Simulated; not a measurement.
# C3OSiH10, a composed functional: a self-consistent calculation at fixed positions

Program: an electronic-structure code (development build), plane waves with its own PAW datasets. The system is an isolated atom, molecule or cluster in a periodic box.

## Input

Lengths are in Å, energies in eV and positions fractional. Keys for the starting density, mixing and convergence are left out.

```yaml
crystal:
  lattice:
    - [13.288663, 0.0, 0.0]
    - [0.0, 14.973244, 0.0]
    - [0.0, 0.0, 13.232164]
  atoms:
    - { symbol: C, position: [0.511776974, 0.398471643, 0.405386461] }
    - { symbol: C, position: [0.507175917, 0.407307159, 0.518574155] }
    - { symbol: O, position: [0.400358538, 0.411624002, 0.55286336] }
    - { symbol: C, position: [0.55288161, 0.497865073, 0.550012413] }
    - { symbol: Si, position: [0.493500208, 0.596402269, 0.487960504] }
    - { symbol: H, position: [0.501333612, 0.325484755, 0.390683823] }
    - { symbol: H, position: [0.458092926, 0.433617843, 0.368311829] }
    - { symbol: H, position: [0.584195489, 0.416647463, 0.379314518] }
    - { symbol: H, position: [0.543083565, 0.356135249, 0.551822156] }
    - { symbol: H, position: [0.366745891, 0.446837994, 0.501260005] }
    - { symbol: H, position: [0.554453543, 0.501715715, 0.631688171] }
    - { symbol: H, position: [0.633254109, 0.492380204, 0.52380105] }
    - { symbol: H, position: [0.487073758, 0.584681323, 0.382259167] }
    - { symbol: H, position: [0.554170956, 0.674515245, 0.509780364] }
    - { symbol: H, position: [0.398817312, 0.605228508, 0.530152979] }
kpoints:
  mp_grid: { grid: [1, 1, 1], shift: [0.0, 0.0, 0.0] }
magnetization:
  spin_polarized: false
scf:
  occupations: { method: fermi_dirac }
  lower_state_search: "off"
hamiltonian:
  pseudopotentials: { kind: paw }
  xc:
    exchange: { pbe: { weight: 1.0, kappa: 1.243, mu: 0.2745 } }
    correlation: lda
basis:
  ecutwfc: 420
```

## Result

- Free energy: -2192.4577 eV per cell, -146.1638 eV per atom (its zero depends on the PAW datasets)
- Energy extrapolated to zero smearing: -2192.4577 eV per cell
- Valence electrons: 32
- k-points at the start of the run: 1
- Spin: not polarised

Electrons near each atom are the smooth valence density's integral over a sphere (radii in Å: C 1.06, O 0.95, Si 1.40, H 0.66). The spheres may overlap, only waves up to 11 Å⁻¹ are summed, and the values aren't ionic charges.

| Atom | Electrons |
|---|---|
| C 1 | 4.79 |
| C 2 | 4.77 |
| O 3 | 5.92 |
| C 4 | 4.55 |
| Si 5 | 4.39 |
| H 6 | 0.87 |
| H 7 | 1.00 |
| H 8 | 0.94 |
| H 9 | 1.03 |
| H 10 | 1.06 |
| H 11 | 0.90 |
| H 12 | 0.86 |
| H 13 | 0.81 |
| H 14 | 0.78 |
| H 15 | 0.82 |

Long-wave Fourier components of the smooth valence density, as its integral over the cell times exp(-iG·r), in electrons:

| h k l | d, Å | Re | Im |
|---|---|---|---|
| 0 1 0 | 14.973 | -26.2 | -6.42 |
| 1 0 0 | 13.289 | -28.6 | -1.48 |
| 0 0 1 | 13.232 | -28.4 | 0.00 |
| 1 1 0 | 9.939 | 22.0 | 6.80 |
| 1 -1 0 | 9.939 | 24.6 | -4.57 |
| 0 1 1 | 9.915 | 22.7 | 4.93 |
| 0 1 -1 | 9.915 | 23.8 | 5.91 |
| 1 0 1 | 9.377 | 26.0 | 1.98 |
| 1 0 -1 | 9.377 | 24.5 | 1.02 |
| 1 1 1 | 7.947 | -19.2 | -6.60 |
| 1 1 -1 | 7.947 | -19.5 | -5.28 |
| 1 -1 1 | 7.947 | -23.0 | 4.40 |
| 1 -1 -1 | 7.947 | -20.7 | 2.84 |
| 0 2 0 | 7.487 | 12.8 | 10.4 |

This state isn't known to be the ground state.
